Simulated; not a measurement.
# O2LiCr, a composed functional: a self-consistent calculation at fixed positions

Program: an electronic-structure code (development build), plane waves with its own PAW datasets. The cell matches entry 1532839 of the Crystallography Open Database, at 1.005 times its volume per atom.

## Input

Lengths are in Å, energies in eV and positions fractional. Keys for the starting density, mixing and convergence are left out.

```yaml
crystal:
  lattice:
    - [2.905961, 0.0, 0.0]
    - [-1.45298, 2.516636, 0.0]
    - [0.0, -1.677754, 4.818596]
  atoms:
    - { symbol: O, position: [0.2416, 0.4832, 0.7248], spin: 0.0 }
    - { symbol: O, position: [0.7584, 0.5168, 0.2752], spin: 0.0 }
    - { symbol: Li, position: [0.0, 0.0, 0.0], spin: 0.0 }
    - { symbol: Cr, position: [0.5, 0.0, 0.5], spin: 3.0 }
kpoints:
  mp_grid: { grid: [4, 5, 2], shift: [0, 0, 0] }
magnetization:
  spin_polarized: true
scf:
  occupations: { method: fermi_dirac }
hamiltonian:
  pseudopotentials: { kind: paw }
  xc:
    exchange: pbe
    correlation: pbe
    exx: { coeff: 0.364, omega: 0.224 }
basis:
  ecutwfc: 420
```

## Result

The hybrid ran on the mesh above. Its free energy and density were then corrected to a 7×7×4 mesh, by adding the change that a PBE run showed between the two meshes.

- Free energy: -4720.0476 eV per cell, -1180.0119 eV per atom (its zero depends on the PAW datasets)
- Valence electrons: 29
- Spin: collinear
- Total spin moment of the cell: about 3.0 μB

Electrons near each atom are the smooth valence density's integral over a sphere (radii in Å: O 0.95, Li 1.40, Cr 1.40). The spheres may overlap, only waves up to 11 Å⁻¹ are summed, and the values aren't ionic charges. The spin moments are the program's own, from other spheres that don't overlap.

| Atom | Electrons | Spin moment, μB |
|---|---|---|
| O 1 | 5.82 | 0.02 |
| O 2 | 5.82 | 0.02 |
| Li 3 | 3.27 | 0.00 |
| Cr 4 | 14.10 | 2.50 |

Long-wave Fourier components of the smooth valence density, as its integral over the cell times exp(-iG·r), in electrons:

| h k l | d, Å | Re | Im |
|---|---|---|---|
| 0 0 1 | 4.819 | -10.9 | 0.00 |
| 0 1 -1 | 2.479 | -5.97 | 0.00 |
| 1 0 0 | 2.479 | -5.97 | 0.00 |
| 1 -1 0 | 2.479 | -5.97 | 0.00 |
| 0 0 2 | 2.409 | 2.33 | 0.00 |
| 1 -1 1 | 2.377 | 1.96 | 0.00 |
| 1 0 -1 | 2.377 | 1.96 | 0.00 |
| 0 1 0 | 2.377 | 1.96 | 0.00 |
| 0 1 -2 | 2.065 | 14.6 | 0.00 |
| 1 0 1 | 2.065 | 14.6 | 0.00 |
| 1 -1 -1 | 2.065 | 14.6 | 0.00 |
| 1 0 -2 | 1.898 | -3.33 | 0.00 |
| 1 -1 2 | 1.898 | -3.33 | 0.00 |
| 0 1 1 | 1.898 | -3.33 | 0.00 |

This state isn't known to be the ground state.
